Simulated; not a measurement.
# Co2Th, a composed functional: a self-consistent calculation at fixed positions

Program: an electronic-structure code (development build), plane waves with its own PAW datasets. The cell is a known structure type with other elements put in, at an estimated volume. It was generated, and needn't be a real material.

## Input

Lengths are in Å, energies in eV and positions fractional. Keys for the starting density, mixing and convergence are left out.

```yaml
crystal:
  lattice:
    - [0.0, 3.986275, 0.0]
    - [3.986275, 0.0, 0.0]
    - [1.993137, 1.993137, -4.847105]
  atoms:
    - { symbol: Co, position: [0.75, 0.25, 0.5] }
    - { symbol: Co, position: [0.25, 0.75, 0.5] }
    - { symbol: Th, position: [0.0, 0.0, 0.0] }
kpoints:
  mp_grid: { grid: [3, 3, 3], shift: [0, 0, 0] }
magnetization:
  spin_polarized: false
scf:
  occupations: { method: fermi_dirac }
hamiltonian:
  pseudopotentials: { kind: paw }
  xc: { exchange: pbe, correlation: pbe, exx: { coeff: 0.406 } }
basis:
  ecutwfc: 420
```

## Result

The hybrid ran on the mesh above. Its free energy and density were then corrected to a 5×5×4 mesh, by adding the change that a PBE run showed between the two meshes.

- Free energy: -23473.5226 eV per cell, -7824.5075 eV per atom (its zero depends on the PAW datasets)
- Valence electrons: 46
- k-points at the start of the run: 6
- Spin: not polarised

Electrons near each atom are the smooth valence density's integral over a sphere (radii in Å: Co 1.39, Th 1.40). The spheres may overlap, only waves up to 11 Å⁻¹ are summed, and the values aren't ionic charges.

| Atom | Electrons |
|---|---|
| Co 1 | 16.16 |
| Co 2 | 16.16 |
| Th 3 | 8.32 |

Long-wave Fourier components of the smooth valence density, as its integral over the cell times exp(-iG·r), in electrons:

| h k l | d, Å | Re | Im |
|---|---|---|---|
| 0 0 1 | 4.847 | -22.7 | 0.00 |
| 0 1 0 | 3.687 | 5.22 | 0.00 |
| 1 0 0 | 3.687 | 5.22 | 0.00 |
| 0 1 1 | 3.687 | 5.22 | 0.00 |
| 1 0 1 | 3.687 | 5.22 | 0.00 |
| 1 1 1 | 2.819 | -21.1 | 0.00 |
| 1 -1 0 | 2.819 | -21.1 | 0.00 |
| 0 1 2 | 2.510 | 2.38 | 0.00 |
| 0 1 -1 | 2.510 | 2.38 | 0.00 |
| 1 0 2 | 2.510 | 2.38 | 0.00 |
| 1 0 -1 | 2.510 | 2.38 | 0.00 |
| 1 1 0 | 2.437 | 24.5 | 0.00 |
| 1 1 2 | 2.437 | 24.5 | 0.00 |
| 1 -1 1 | 2.437 | 24.5 | 0.00 |

This state isn't known to be the ground state.
